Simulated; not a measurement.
# Sr8O7, r2SCAN: a self-consistent calculation at fixed positions

Program: an electronic-structure code (development build), plane waves with its own PAW datasets. The cell is a crystal's, with a point defect. It was generated, and needn't be a real material.

## Input

Lengths are in Å, energies in eV and positions fractional. Keys for the starting density, mixing and convergence are left out.

```yaml
crystal:
  lattice:
    - [0.0, 5.11244167, 5.11244167]
    - [5.11244167, 0.0, 5.11244167]
    - [5.11244167, 5.11244167, 0.0]
  atoms:
    - { symbol: Sr, position: [0.0, 0.0, 0.0] }
    - { symbol: Sr, position: [0.010897057, 0.010897057, 0.489102943], spin: 0.1667 }
    - { symbol: Sr, position: [0.010897057, 0.489102943, 0.010897057], spin: 0.1667 }
    - { symbol: Sr, position: [0.010897057, 0.489102943, 0.489102943], spin: 0.1667 }
    - { symbol: Sr, position: [0.489102943, 0.010897057, 0.010897057], spin: 0.1667 }
    - { symbol: Sr, position: [0.489102943, 0.010897057, 0.489102943], spin: 0.1667 }
    - { symbol: Sr, position: [0.489102943, 0.489102943, 0.010897057], spin: 0.1667 }
    - { symbol: Sr, position: [0.5, 0.5, 0.5] }
    - { symbol: O, position: [0.25, 0.25, 0.25] }
    - { symbol: O, position: [0.25, 0.25, 0.75] }
    - { symbol: O, position: [0.25, 0.75, 0.25] }
    - { symbol: O, position: [0.25, 0.75, 0.75] }
    - { symbol: O, position: [0.75, 0.25, 0.25] }
    - { symbol: O, position: [0.75, 0.25, 0.75] }
    - { symbol: O, position: [0.75, 0.75, 0.25] }
kpoints:
  mp_grid: { grid: [3, 3, 3], shift: [0.0, 0.0, 0.0] }
magnetization:
  spin_polarized: true
scf:
  occupations: { method: fermi_dirac }
hamiltonian:
  pseudopotentials: { kind: paw }
  xc: r2scan
basis:
  ecutwfc: 500
total_charge: 1
```

## Result

- Free energy: -32454.1908 eV per cell, -2163.6127 eV per atom (its zero depends on the PAW datasets)
- Energy extrapolated to zero smearing: -32454.1898 eV per cell
- Valence electrons: 121
- k-points at the start of the run: 4
- Spin: collinear
- Total spin moment of the cell: about 1.0 μB

Electrons near each atom are the smooth valence density's integral over a sphere (radii in Å: Sr 1.40, O 0.95). The spheres may overlap, only waves up to 11 Å⁻¹ are summed, and the values aren't ionic charges. The spin moments are the program's own, from other spheres that don't overlap.

| Atom | Electrons | Spin moment, μB |
|---|---|---|
| Sr 1 | 8.14 | 0.00 |
| Sr 2 | 8.13 | 0.02 |
| Sr 3 | 8.13 | 0.02 |
| Sr 4 | 8.13 | 0.02 |
| Sr 5 | 8.13 | 0.02 |
| Sr 6 | 8.13 | 0.02 |
| Sr 7 | 8.13 | 0.02 |
| Sr 8 | 8.14 | 0.00 |
| O 9 | 5.74 | 0.03 |
| O 10 | 5.66 | 0.01 |
| O 11 | 5.66 | 0.01 |
| O 12 | 5.66 | 0.01 |
| O 13 | 5.66 | 0.01 |
| O 14 | 5.66 | 0.01 |
| O 15 | 5.66 | 0.01 |

Long-wave Fourier components of the smooth valence density, as its integral over the cell times exp(-iG·r), in electrons:

| h k l | d, Å | Re | Im |
|---|---|---|---|
| 0 0 1 | 5.903 | 0.00 | -8.93 |
| 0 1 0 | 5.903 | 0.00 | -8.93 |
| 1 0 0 | 5.903 | 0.00 | -8.93 |
| 1 1 1 | 5.903 | 0.00 | 8.93 |
| 0 1 1 | 5.112 | 5.67 | 0.00 |
| 1 0 1 | 5.112 | 5.67 | 0.00 |
| 1 1 0 | 5.112 | 5.67 | 0.00 |
| 1 2 1 | 3.615 | -4.86 | 0.00 |
| 2 1 1 | 3.615 | -4.86 | 0.00 |
| 0 1 -1 | 3.615 | -4.86 | 0.00 |
| 1 0 -1 | 3.615 | -4.86 | 0.00 |
| 1 1 2 | 3.615 | -4.86 | 0.00 |
| 1 -1 0 | 3.615 | -4.86 | 0.00 |
| 0 1 2 | 3.083 | 0.00 | 4.01 |

This state isn't known to be the ground state.
